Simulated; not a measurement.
# Eu2O2I2, a composed functional: a self-consistent calculation at fixed positions

Program: an electronic-structure code (development build), plane waves with its own PAW datasets. The cell is a known structure type with other elements put in, at an estimated volume. It was generated, and needn't be a real material.

## Input

Lengths are in Å, energies in eV and positions fractional. Keys for the starting density, mixing and convergence are left out.

```yaml
crystal:
  lattice:
    - [4.11830192, 0.0, 0.0]
    - [0.0, 4.11830192, 0.0]
    - [0.0, 0.0, 9.06940778]
  atoms:
    - { symbol: Eu, position: [0.0, 0.5, 0.135] }
    - { symbol: Eu, position: [0.5, 0.0, 0.865] }
    - { symbol: O, position: [0.0, 0.0, 0.0] }
    - { symbol: O, position: [0.5, 0.5, 0.0] }
    - { symbol: I, position: [0.0, 0.5, 0.66] }
    - { symbol: I, position: [0.5, 0.0, 0.34] }
kpoints:
  mp_grid: { grid: [5, 5, 2], shift: [0.5, 0.5, 0.5] }
magnetization:
  spin_polarized: false
scf:
  occupations: { method: methfessel_paxton, width: 0.1203 }
  lower_state_search: "off"
hamiltonian:
  pseudopotentials: { kind: paw }
  xc: { exchange: { rpbe: 0.74, b88: 0.26 }, correlation: vwn5 }
basis:
  ecutwfc: 420
```

## Result

- Free energy: -34034.5405 eV per cell, -5672.4234 eV per atom (its zero depends on the PAW datasets)
- Energy extrapolated to zero smearing: -34034.5413 eV per cell
- Valence electrons: 80
- k-points at the start of the run: 6
- Spin: not polarised

Electrons near each atom are the smooth valence density's integral over a sphere (radii in Å: Eu 1.40, O 0.95, I 1.40). The spheres may overlap, only waves up to 11 Å⁻¹ are summed, and the values aren't ionic charges.

| Atom | Electrons |
|---|---|
| Eu 1 | 14.65 |
| Eu 2 | 14.65 |
| O 3 | 5.68 |
| O 4 | 5.68 |
| I 5 | 15.17 |
| I 6 | 15.17 |

Long-wave Fourier components of the smooth valence density, as its integral over the cell times exp(-iG·r), in electrons:

| h k l | d, Å | Re | Im |
|---|---|---|---|
| 0 0 1 | 9.069 | 15.3 | 0.00 |
| 0 0 2 | 4.535 | -3.61 | 0.00 |
| 0 1 1 | 3.750 | 0.00 | -3.33 |
| 0 1 -1 | 3.750 | 0.00 | 3.33 |
| 1 0 1 | 3.750 | 0.00 | 3.33 |
| 1 0 -1 | 3.750 | 0.00 | -3.33 |
| 0 1 2 | 3.049 | 0.00 | 38.0 |
| 0 1 -2 | 3.049 | 0.00 | -38.0 |
| 1 0 2 | 3.049 | 0.00 | -38.0 |
| 1 0 -2 | 3.049 | 0.00 | 38.0 |
| 0 0 3 | 3.023 | 13.4 | 0.00 |
| 1 1 0 | 2.912 | -29.4 | 0.00 |
| 1 -1 0 | 2.912 | -29.4 | 0.00 |
| 1 1 1 | 2.773 | 6.96 | 0.00 |

A later search on this cell and these settings reached a state 72 meV per atom lower, so the state above isn't the ground state.
